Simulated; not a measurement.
# Br2KCr, PBE0: a self-consistent calculation at fixed positions

Program: an electronic-structure code (development build), plane waves with its own PAW datasets. The cell is a known structure type with other elements put in, at an estimated volume. It was generated, and needn't be a real material.

## Input

Lengths are in Å, energies in eV and positions fractional. Keys for the starting density, mixing and convergence are left out.

```yaml
crystal:
  lattice:
    - [3.869212, 0.0, 0.0]
    - [-1.934606, 3.350836, 0.0]
    - [0.0, -2.233887, 7.54307]
  atoms:
    - { symbol: Br, position: [0.276, 0.552, 0.828] }
    - { symbol: Br, position: [0.724, 0.448, 0.172] }
    - { symbol: K, position: [0.5, 0.0, 0.5] }
    - { symbol: Cr, position: [0.0, 0.0, 0.0], spin: 3.0 }
kpoints:
  mp_grid: { grid: [3, 3, 1], shift: [0, 0, 0] }
magnetization:
  spin_polarized: true
scf:
  occupations: { method: cold, width: 0.0327 }
hamiltonian:
  pseudopotentials: { kind: paw }
  xc: pbe0
basis:
  ecutwfc: 420
```

## Result

The hybrid ran on the mesh above. Its free energy and density were then corrected to a 5×6×3 mesh, by adding the change that a PBE run showed between the two meshes.

- Free energy: -10488.9068 eV per cell, -2622.2267 eV per atom (its zero depends on the PAW datasets)
- Valence electrons: 37
- k-points at the start of the run: 4
- Spin: collinear
- Total spin moment of the cell: about 5.0 μB

Electrons near each atom are the smooth valence density's integral over a sphere (radii in Å: Br 1.40, K 1.40, Cr 1.40). The spheres may overlap, only waves up to 11 Å⁻¹ are summed, and the values aren't ionic charges. The spin moments are the program's own, from other spheres that don't overlap.

| Atom | Electrons | Spin moment, μB |
|---|---|---|
| Br 1 | 6.28 | 0.04 |
| Br 2 | 6.28 | 0.04 |
| K 3 | 7.84 | 0.00 |
| Cr 4 | 13.31 | 4.05 |

Long-wave Fourier components of the smooth valence density, as its integral over the cell times exp(-iG·r), in electrons:

| h k l | d, Å | Re | Im |
|---|---|---|---|
| 0 0 1 | 7.543 | 10.9 | 0.00 |
| 0 0 2 | 3.772 | 12.0 | 0.00 |
| 0 1 -1 | 3.315 | 3.52 | 0.00 |
| 1 0 0 | 3.315 | 3.51 | 0.00 |
| 1 -1 0 | 3.315 | 3.52 | 0.00 |
| 0 1 0 | 3.213 | 9.13 | 0.00 |
| 1 0 -1 | 3.213 | 9.12 | 0.00 |
| 1 -1 1 | 3.213 | 9.12 | 0.00 |
| 0 1 -2 | 2.883 | 18.5 | 0.00 |
| 1 0 1 | 2.883 | 18.5 | 0.00 |
| 1 -1 -1 | 2.883 | 18.5 | 0.00 |
| 0 1 1 | 2.693 | 1.07 | 0.00 |
| 1 0 -2 | 2.693 | 1.07 | 0.00 |
| 1 -1 2 | 2.693 | 1.08 | 0.00 |

This state isn't known to be the ground state.
